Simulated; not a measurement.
# InO2Nd2, r2SCAN +U: a self-consistent calculation at fixed positions

Program: an electronic-structure code (development build), plane waves with its own PAW datasets. The cell is a known structure type with other elements put in, then strained and with its atoms displaced. It was generated, and needn't be a real material.

## Input

Lengths are in Å, energies in eV and positions fractional. Keys for the starting density, mixing and convergence are left out.

```yaml
crystal:
  lattice:
    - [-0.01728, 3.904421, -0.023239]
    - [3.730487, -0.01728, 0.080604]
    - [1.728913, 1.980385, -6.236627]
  atoms:
    - { symbol: In, position: [0.998186, 0.990198, 0.005361] }
    - { symbol: O, position: [0.260398, 0.772221, 0.500428] }
    - { symbol: O, position: [0.729882, 0.248601, 0.495831] }
    - { symbol: Nd, position: [0.347552, 0.314273, 0.326885], spin: 3.0 }
    - { symbol: Nd, position: [0.667333, 0.671874, 0.689102], spin: -3.0 }
kpoints:
  mp_grid: { grid: [5, 5, 3], shift: [0.0, 0.5, 0.5] }
magnetization:
  spin_polarized: true
scf:
  occupations: { method: fermi_dirac, width: 0.0124 }
hamiltonian:
  pseudopotentials: { kind: paw }
  xc: r2scan
  hubbard:
    projectors: all-electron-ortho-atomic
    sites: [{ species: Nd, l: f, u_eff: 2.83 }]
    double_counting: amf
basis:
  ecutwfc: 500
```

## Result

- Free energy: -21450.6301 eV per cell, -4290.1260 eV per atom (its zero depends on the PAW datasets)
- Energy extrapolated to zero smearing: -21450.6297 eV per cell
- Valence electrons: 53
- k-points at the start of the run: 38
- Spin: collinear
- Total spin moment of the cell: about -1.3 μB

Electrons near each atom are the smooth valence density's integral over a sphere (radii in Å: In 1.40, O 0.95, Nd 1.40). The spheres may overlap, only waves up to 11 Å⁻¹ are summed, and the values aren't ionic charges. The spin moments are the program's own, from other spheres that don't overlap.

| Atom | Electrons | Spin moment, μB |
|---|---|---|
| In 1 | 11.56 | -0.35 |
| O 2 | 5.87 | -0.05 |
| O 3 | 5.86 | -0.05 |
| Nd 4 | 11.91 | 2.68 |
| Nd 5 | 11.73 | -2.88 |

Long-wave Fourier components of the smooth valence density, as its integral over the cell times exp(-iG·r), in electrons:

| h k l | d, Å | Re | Im |
|---|---|---|---|
| 0 0 1 | 6.261 | -9.60 | -0.06 |
| 1 0 1 | 3.739 | 1.18 | 0.74 |
| 1 0 0 | 3.715 | -0.85 | 0.47 |
| 0 1 0 | 3.615 | 2.54 | 0.17 |
| 0 1 1 | 3.533 | -2.27 | 0.38 |
| 0 0 2 | 3.130 | 8.34 | 0.60 |
| 1 0 2 | 2.868 | 18.3 | -2.25 |
| 0 1 -1 | 2.840 | 18.8 | 1.84 |
| 1 0 -1 | 2.835 | 20.0 | 0.37 |
| 0 1 2 | 2.724 | 18.9 | -0.71 |
| 1 -1 0 | 2.708 | 9.62 | -2.18 |
| 1 1 1 | 2.685 | 9.60 | -0.15 |
| 1 -1 1 | 2.521 | 8.92 | 1.07 |
| 1 1 0 | 2.487 | 8.68 | 0.21 |

This state isn't known to be the ground state. An open f shell has many self-consistent states, and a run often ends in a higher one.
